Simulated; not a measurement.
# Rh2S2, HSE06: a self-consistent calculation at fixed positions

Program: an electronic-structure code (development build), plane waves with its own PAW datasets. The cell is a known structure type with other elements put in, at an estimated volume. It was generated, and needn't be a real material.

## Input

Lengths are in Å, energies in eV and positions fractional. Keys for the starting density, mixing and convergence are left out.

```yaml
crystal:
  lattice:
    - [1.91041, 3.308923, 0.0]
    - [-1.91041, 3.308923, 0.0]
    - [0.0, 0.0, 6.252159]
  atoms:
    - { symbol: Rh, position: [0.3333, 0.3334, 0.0] }
    - { symbol: Rh, position: [0.6666, 0.6667, 0.5] }
    - { symbol: S, position: [0.3333, 0.3334, 0.375] }
    - { symbol: S, position: [0.6666, 0.6667, 0.875] }
kpoints:
  mp_grid: { grid: [3, 3, 2], shift: [0, 0, 0] }
magnetization:
  spin_polarized: false
scf:
  occupations: { method: fermi_dirac }
hamiltonian:
  pseudopotentials: { kind: paw }
  xc: hse06
basis:
  ecutwfc: 420
```

## Result

The hybrid ran on the mesh above. Its free energy and density were then corrected to a 5×5×3 mesh, by adding the change that a PBE run showed between the two meshes.

- Free energy: -14615.0940 eV per cell, -3653.7735 eV per atom (its zero depends on the PAW datasets)
- Valence electrons: 46
- k-points at the start of the run: 8
- Spin: not polarised

Electrons near each atom are the smooth valence density's integral over a sphere (radii in Å: Rh 1.40, S 1.32). The spheres may overlap, only waves up to 11 Å⁻¹ are summed, and the values aren't ionic charges.

| Atom | Electrons |
|---|---|
| Rh 1 | 16.33 |
| Rh 2 | 16.33 |
| S 3 | 5.51 |
| S 4 | 5.51 |

Long-wave Fourier components of the smooth valence density, as its integral over the cell times exp(-iG·r), in electrons:

| h k l | d, Å | Re | Im |
|---|---|---|---|
| 0 1 0 | 3.309 | -14.4 | 0.00 |
| 1 0 0 | 3.309 | -14.4 | 0.00 |
| 1 1 0 | 3.309 | -14.4 | 0.00 |
| 0 0 2 | 3.126 | 22.1 | 5.44 |
| 0 1 1 | 2.925 | -2.97 | -15.1 |
| 0 1 -1 | 2.925 | 2.96 | -15.1 |
| 1 0 1 | 2.925 | -2.96 | -15.1 |
| 1 0 -1 | 2.925 | 2.97 | -15.1 |
| 1 1 1 | 2.925 | 2.97 | 15.1 |
| 1 1 -1 | 2.925 | -2.97 | 15.1 |
| 0 1 2 | 2.272 | -8.03 | -1.27 |
| 0 1 -2 | 2.272 | -8.03 | 1.27 |
| 1 0 2 | 2.272 | -8.03 | -1.27 |
| 1 0 -2 | 2.272 | -8.03 | 1.27 |

This state isn't known to be the ground state.
